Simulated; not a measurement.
# K5B2P4, PBE: a self-consistent calculation at fixed positions

Program: an electronic-structure code (development build), plane waves with its own PAW datasets. The cell is a crystal's, with a point defect. It was generated, and needn't be a real material.

## Input

Lengths are in Å, energies in eV and positions fractional. Keys for the starting density, mixing and convergence are left out.

```yaml
crystal:
  lattice:
    - [4.656639, 4.259913, -0.10647]
    - [4.853454, -4.467084, 0.137343]
    - [3.251078, 0.15926, -8.206872]
  atoms:
    - { symbol: K, position: [0.152928, 0.25396, 0.519726] }
    - { symbol: K, position: [0.841473, 0.743387, 0.46854] }
    - { symbol: K, position: [0.256438, 0.177681, 0.011328] }
    - { symbol: B, position: [0.702292, 0.259596, 0.76661] }
    - { symbol: B, position: [0.285429, 0.730412, 0.24078] }
    - { symbol: K, position: [0.361552, 0.640162, 0.760632] }
    - { symbol: K, position: [0.659351, 0.31455, 0.268453] }
    - { symbol: P, position: [0.60186, 0.136304, 0.647515] }
    - { symbol: P, position: [0.837123, 0.40668, 0.846616] }
    - { symbol: P, position: [0.420715, 0.85414, 0.353671] }
    - { symbol: P, position: [0.139574, 0.585344, 0.141669] }
kpoints:
  mp_grid: { grid: [3, 3, 3], shift: [0.5, 0.0, 0.5] }
magnetization:
  spin_polarized: false
scf:
  occupations: { method: fermi_dirac }
  lower_state_search: "off"
hamiltonian:
  pseudopotentials: { kind: paw }
  xc: pbe
basis:
  ecutwfc: 420
```

## Result

- Free energy: -11025.8522 eV per cell, -1002.3502 eV per atom (its zero depends on the PAW datasets)
- Energy extrapolated to zero smearing: -11025.7470 eV per cell
- Valence electrons: 71
- k-points at the start of the run: 14
- Spin: not polarised

Electrons near each atom are the smooth valence density's integral over a sphere (radii in Å: K 1.40, B 1.15, P 1.39). The spheres may overlap, only waves up to 11 Å⁻¹ are summed, and the values aren't ionic charges.

| Atom | Electrons |
|---|---|
| K 1 | 7.85 |
| K 2 | 7.86 |
| K 3 | 7.84 |
| B 4 | 3.19 |
| B 5 | 2.82 |
| K 6 | 7.83 |
| K 7 | 7.83 |
| P 8 | 4.69 |
| P 9 | 4.67 |
| P 10 | 4.55 |
| P 11 | 4.50 |

Long-wave Fourier components of the smooth valence density, as its integral over the cell times exp(-iG·r), in electrons:

| h k l | d, Å | Re | Im |
|---|---|---|---|
| 0 0 1 | 8.208 | -7.80 | -0.89 |
| 0 1 0 | 6.405 | -7.29 | -7.93 |
| 1 0 0 | 6.022 | -4.27 | -5.86 |
| 0 1 1 | 5.711 | -0.64 | -7.13 |
| 1 0 1 | 5.703 | -1.69 | -9.77 |
| 1 1 1 | 4.673 | 6.74 | -0.48 |
| 0 1 -1 | 4.575 | -4.48 | -3.41 |
| 1 1 0 | 4.420 | -1.25 | -1.61 |
| 1 -1 0 | 4.355 | -4.41 | -1.70 |
| 1 0 -1 | 4.300 | -2.67 | -6.42 |
| 0 0 2 | 4.104 | -1.30 | 2.34 |
| 1 0 2 | 3.965 | 8.11 | -8.57 |
| 1 -1 1 | 3.939 | -12.3 | -1.10 |
| 0 1 2 | 3.874 | 4.46 | -6.05 |

This state isn't known to be the ground state.
